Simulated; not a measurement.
# CrRb2F6, a composed functional: a self-consistent calculation at fixed positions

Program: an electronic-structure code (development build), plane waves with its own PAW datasets. The cell is strained, with displaced atoms. It was generated, and needn't be a real material.

## Input

Lengths are in Å, energies in eV and positions fractional. Keys for the starting density, mixing and convergence are left out.

```yaml
crystal:
  lattice:
    - [0.017398, 4.124815, 4.249656]
    - [4.174704, 0.00713, 4.259924]
    - [4.208185, 4.168564, -0.026351]
  atoms:
    - { symbol: Cr, position: [0.979954, 0.997082, 0.00504] }
    - { symbol: Rb, position: [0.243595, 0.275663, 0.236074] }
    - { symbol: Rb, position: [0.728597, 0.784133, 0.744106] }
    - { symbol: F, position: [0.795659, 0.206178, 0.186099] }
    - { symbol: F, position: [0.193966, 0.823738, 0.188808] }
    - { symbol: F, position: [0.194643, 0.788174, 0.804802] }
    - { symbol: F, position: [0.77393, 0.178274, 0.813028] }
    - { symbol: F, position: [0.206691, 0.189146, 0.771564] }
    - { symbol: F, position: [0.791212, 0.809415, 0.194276] }
kpoints:
  mp_grid: { grid: [4, 4, 4], shift: [0.5, 0.5, 0.0] }
magnetization:
  spin_polarized: false
scf:
  occupations: { method: gaussian, width: 0.0178 }
  lower_state_search: "off"
hamiltonian:
  pseudopotentials: { kind: paw }
  xc: { exchange: { rpbe: 0.46, rpw86: 0.54 }, correlation: lyp }
basis:
  ecutwfc: 420
```

## Result

- Free energy: -14860.6746 eV per cell, -1651.1861 eV per atom (its zero depends on the PAW datasets)
- Energy extrapolated to zero smearing: -14860.6714 eV per cell
- Valence electrons: 74
- k-points at the start of the run: 32
- Spin: not polarised

Electrons near each atom are the smooth valence density's integral over a sphere (radii in Å: Cr 1.40, Rb 1.40, F 0.96). The spheres may overlap, only waves up to 11 Å⁻¹ are summed, and the values aren't ionic charges.

| Atom | Electrons |
|---|---|
| Cr 1 | 18.65 |
| Rb 2 | 7.45 |
| Rb 3 | 7.46 |
| F 4 | 6.85 |
| F 5 | 6.84 |
| F 6 | 6.80 |
| F 7 | 6.85 |
| F 8 | 6.77 |
| F 9 | 6.89 |

Long-wave Fourier components of the smooth valence density, as the integral over the cell of the density times exp(-iG·r), in electrons:

| h k l | d, Å | Re | Im |
|---|---|---|---|
| 0 0 1 | 4.886 | 24.4 | 0.20 |
| 1 1 1 | 4.846 | 22.6 | 2.35 |
| 0 1 0 | 4.834 | 25.4 | 0.16 |
| 1 0 0 | 4.818 | 21.3 | 1.73 |
| 1 1 0 | 4.268 | 13.8 | 4.38 |
| 0 1 1 | 4.183 | 14.1 | 2.08 |
| 1 0 1 | 4.143 | 14.3 | 0.52 |
| 1 0 -1 | 2.993 | 10.1 | 3.75 |
| 0 1 -1 | 2.986 | 11.9 | -0.80 |
| 1 2 1 | 2.982 | 10.7 | -1.63 |
| 1 1 2 | 2.961 | 10.3 | 1.72 |
| 2 1 1 | 2.960 | 9.64 | 0.77 |
| 1 -1 0 | 2.925 | 10.2 | 2.18 |
| 1 1 -1 | 2.574 | 9.91 | 2.92 |

This state isn't known to be the ground state. Spin polarisation was switched off, and a magnetic state may lie much lower.
